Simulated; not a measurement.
# Bi2Mn2O6, a composed functional: a self-consistent calculation at fixed positions

Program: an electronic-structure code (development build), plane waves with its own PAW datasets. The cell is a known structure type with other elements put in, at an estimated volume. It was generated, and needn't be a real material.

## Input

Lengths are in Å, energies in eV and positions fractional. Keys for the starting density, mixing and convergence are left out.

```yaml
crystal:
  lattice:
    - [5.57600212, 0.0, 0.0]
    - [-2.78800106, 4.82897025, 0.0]
    - [-2.78800106, 1.60966005, 4.62097256]
  atoms:
    - { symbol: Bi, position: [0.0, 0.0, 0.0] }
    - { symbol: Bi, position: [0.5, 0.5, 0.5] }
    - { symbol: Mn, position: [0.22109, 0.77891, 0.66327] }
    - { symbol: Mn, position: [0.72109, 0.27891, 0.16327] }
    - { symbol: O, position: [0.3983, 0.06511, 0.85702] }
    - { symbol: O, position: [0.93489, 0.47617, 0.85702] }
    - { symbol: O, position: [0.52383, 0.6017, 0.85702] }
    - { symbol: O, position: [0.43489, 0.1017, 0.35702] }
    - { symbol: O, position: [0.02383, 0.56511, 0.35702] }
    - { symbol: O, position: [0.8983, 0.97617, 0.35702] }
kpoints:
  mp_grid: { grid: [4, 4, 4], shift: [0.0, 0.0, 0.5] }
magnetization:
  spin_polarized: false
scf:
  occupations: { method: cold, width: 0.0337 }
  lower_state_search: "off"
hamiltonian:
  pseudopotentials: { kind: paw }
  xc:
    exchange: { pbe: { weight: 1.0, kappa: 0.633, mu: 0.1939 } }
    correlation: pbesol
basis:
  ecutwfc: 420
```

## Result

- Free energy: -35902.2227 eV per cell, -3590.2223 eV per atom (its zero depends on the PAW datasets)
- Energy extrapolated to zero smearing: -35902.2243 eV per cell
- Valence electrons: 96
- k-points at the start of the run: 10
- Spin: not polarised

Electrons near each atom are the smooth valence density's integral over a sphere (radii in Å: Bi 1.40, Mn 1.40, O 0.95). The spheres may overlap, only waves up to 11 Å⁻¹ are summed, and the values aren't ionic charges.

| Atom | Electrons |
|---|---|
| Bi 1 | 12.64 |
| Bi 2 | 12.64 |
| Mn 3 | 15.05 |
| Mn 4 | 15.05 |
| O 5 | 5.64 |
| O 6 | 5.64 |
| O 7 | 5.64 |
| O 8 | 5.64 |
| O 9 | 5.64 |
| O 10 | 5.64 |

Long-wave Fourier components of the smooth valence density, as the integral over the cell of the density times exp(-iG·r), in electrons:

| h k l | d, Å | Re | Im |
|---|---|---|---|
| 0 1 1 | 3.962 | -8.26 | -15.0 |
| 1 0 -1 | 3.962 | -8.26 | 15.0 |
| 1 -1 0 | 3.962 | -8.26 | -15.0 |
| 0 1 -1 | 2.816 | 25.1 | -7.14 |
| 1 0 1 | 2.816 | 25.1 | 7.14 |
| 1 -1 -2 | 2.816 | 25.1 | -7.14 |
| 1 -2 -1 | 2.788 | 24.7 | 0.00 |
| 1 1 0 | 2.788 | 24.7 | 0.00 |
| 2 -1 -1 | 2.788 | 24.7 | 0.00 |
| 1 1 1 | 2.387 | 8.58 | -6.76 |
| 1 1 -1 | 2.387 | -8.58 | -6.76 |
| 1 -2 0 | 2.387 | 8.58 | -6.76 |
| 1 -2 -2 | 2.387 | -8.58 | -6.76 |
| 2 -1 0 | 2.387 | -8.58 | 6.76 |

This state isn't known to be the ground state. Spin polarisation was switched off, and a magnetic state may lie much lower.
